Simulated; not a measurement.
# Rh2Si2, a composed functional: a self-consistent calculation at fixed positions

Program: an electronic-structure code (development build), plane waves with its own PAW datasets. The cell is a crystal's, with a point defect. It was generated, and needn't be a real material.

## Input

Lengths are in Å, energies in eV and positions fractional. Keys for the starting density, mixing and convergence are left out.

```yaml
crystal:
  lattice:
    - [-0.043908, 4.250194, 0.0348]
    - [4.258969, -0.043908, -0.023863]
    - [2.13691, 2.0603, -5.196518]
  atoms:
    - { symbol: Rh, position: [0.750245, 0.24144, 0.510945] }
    - { symbol: Rh, position: [0.274017, 0.752671, 0.492781] }
    - { symbol: Si, position: [0.354914, 0.37509, 0.256955] }
    - { symbol: Si, position: [0.631004, 0.618945, 0.744227] }
kpoints:
  mp_grid: { grid: [5, 5, 4], shift: [0.5, 0.5, 0.0] }
magnetization:
  spin_polarized: false
scf:
  occupations: { method: gaussian, width: 0.048 }
  lower_state_search: "off"
hamiltonian:
  pseudopotentials: { kind: paw }
  xc: { exchange: rpw86, correlation: lyp }
basis:
  ecutwfc: 420
```

## Result

- Free energy: -14186.8720 eV per cell, -3546.7180 eV per atom (its zero depends on the PAW datasets)
- Energy extrapolated to zero smearing: -14186.8720 eV per cell
- Valence electrons: 42
- k-points at the start of the run: 51
- Spin: not polarised

Electrons near each atom are the smooth valence density's integral over a sphere (radii in Å: Rh 1.40, Si 1.40). The spheres may overlap, only waves up to 11 Å⁻¹ are summed, and the values aren't ionic charges.

| Atom | Electrons |
|---|---|
| Rh 1 | 16.25 |
| Rh 2 | 16.25 |
| Si 3 | 3.37 |
| Si 4 | 3.39 |

Long-wave Fourier components of the smooth valence density, as its integral over the cell times exp(-iG·r), in electrons:

| h k l | d, Å | Re | Im |
|---|---|---|---|
| 0 0 1 | 5.201 | -29.0 | 0.34 |
| 1 0 0 | 3.956 | -4.31 | 0.05 |
| 0 1 1 | 3.956 | -1.88 | -0.03 |
| 0 1 0 | 3.926 | -1.72 | -0.03 |
| 1 0 1 | 3.911 | -2.22 | -0.14 |
| 1 -1 0 | 3.039 | -19.3 | 2.13 |
| 1 1 1 | 2.977 | -19.1 | 1.63 |
| 1 0 -1 | 2.708 | 3.81 | -0.10 |
| 0 1 2 | 2.703 | -0.29 | 0.02 |
| 0 1 -1 | 2.674 | -0.63 | -0.03 |
| 1 0 2 | 2.665 | 1.85 | -0.04 |
| 1 -1 -1 | 2.647 | 18.7 | -1.59 |
| 1 -1 1 | 2.602 | 18.7 | -2.00 |
| 0 0 2 | 2.601 | 17.3 | -0.43 |

This state isn't known to be the ground state.
